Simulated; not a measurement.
# Co12C6, PBE: a self-consistent calculation at fixed positions

Program: an electronic-structure code (development build), plane waves with its own PAW datasets. The cell is a slab in vacuum. It was generated, and needn't be a real material.

## Input

Lengths are in Å, energies in eV and positions fractional. Keys for the starting density, mixing and convergence are left out.

```yaml
crystal:
  lattice:
    - [4.418808, 0.0, 0.0]
    - [-0.018545, -4.491981, 0.0]
    - [0.0, 0.0, 16.789244]
  atoms:
    - { symbol: Co, position: [0.262959, 0.352888, 0.128669] }
    - { symbol: Co, position: [0.261581, 0.332851, 0.311908] }
    - { symbol: Co, position: [0.224622, 0.329551, 0.479555] }
    - { symbol: Co, position: [0.779599, 0.177707, 0.043018] }
    - { symbol: Co, position: [0.728492, 0.159094, 0.217036] }
    - { symbol: Co, position: [0.76382, 0.206059, 0.386951] }
    - { symbol: Co, position: [0.728592, 0.65277, 0.130502] }
    - { symbol: Co, position: [0.750495, 0.666989, 0.311949] }
    - { symbol: Co, position: [0.743491, 0.663576, 0.476645] }
    - { symbol: Co, position: [0.258662, 0.81556, 0.043126] }
    - { symbol: Co, position: [0.220552, 0.836999, 0.222581] }
    - { symbol: Co, position: [0.26359, 0.875673, 0.391717] }
    - { symbol: C, position: [0.993457, 0.985547, 0.122075] }
    - { symbol: C, position: [0.983878, 0.005731, 0.297632] }
    - { symbol: C, position: [0.003944, 0.001551, 0.482964] }
    - { symbol: C, position: [0.473455, 0.519655, 0.04937] }
    - { symbol: C, position: [0.509557, 0.502866, 0.223858] }
    - { symbol: C, position: [0.50418, 0.505212, 0.400255] }
kpoints:
  mp_grid: { grid: [4, 4, 1], shift: [0.0, 0.0, 0.0] }
magnetization:
  spin_polarized: false
scf:
  occupations: { method: fermi_dirac }
  lower_state_search: "off"
hamiltonian:
  pseudopotentials: { kind: paw }
  xc: pbe
basis:
  ecutwfc: 420
```

## Result

- Free energy: -63008.7540 eV per cell, -3500.4863 eV per atom (its zero depends on the PAW datasets)
- Energy extrapolated to zero smearing: -63008.2778 eV per cell
- Valence electrons: 228
- k-points at the start of the run: 10
- Spin: not polarised

Electrons near each atom are the smooth valence density's integral over a sphere (radii in Å: Co 1.39, C 1.06). The spheres may overlap, only waves up to 11 Å⁻¹ are summed, and the values aren't ionic charges.

| Atom | Electrons |
|---|---|
| Co 1 | 17.31 |
| Co 2 | 17.30 |
| Co 3 | 17.03 |
| Co 4 | 16.74 |
| Co 5 | 17.30 |
| Co 6 | 17.41 |
| Co 7 | 17.42 |
| Co 8 | 17.38 |
| Co 9 | 17.02 |
| Co 10 | 17.27 |
| Co 11 | 17.30 |
| Co 12 | 17.08 |
| C 13 | 3.98 |
| C 14 | 4.20 |
| C 15 | 3.80 |
| C 16 | 4.24 |
| C 17 | 4.02 |
| C 18 | 4.23 |

Long-wave Fourier components of the smooth valence density, as its integral over the cell times exp(-iG·r), in electrons:

| h k l | d, Å | Re | Im |
|---|---|---|---|
| 0 0 1 | 16.789 | -11.1 | -138 |
| 0 0 2 | 8.395 | 11.1 | 1.71 |
| 0 0 3 | 5.596 | -5.04 | -47.9 |
| 0 1 0 | 4.492 | -4.18 | -2.66 |
| 1 0 0 | 4.419 | 0.23 | 0.13 |
| 0 1 1 | 4.339 | 7.30 | 4.31 |
| 0 1 -1 | 4.339 | 10.4 | 2.82 |
| 1 0 1 | 4.273 | -3.19 | 1.88 |
| 1 0 -1 | 4.273 | -5.41 | -2.36 |
| 0 0 4 | 4.197 | 5.39 | -6.99 |
| 0 1 2 | 3.961 | -0.08 | 3.37 |
| 0 1 -2 | 3.961 | -7.17 | -4.47 |
| 1 0 2 | 3.910 | 3.03 | -1.03 |
| 1 0 -2 | 3.910 | 3.67 | -2.81 |

This state isn't known to be the ground state.
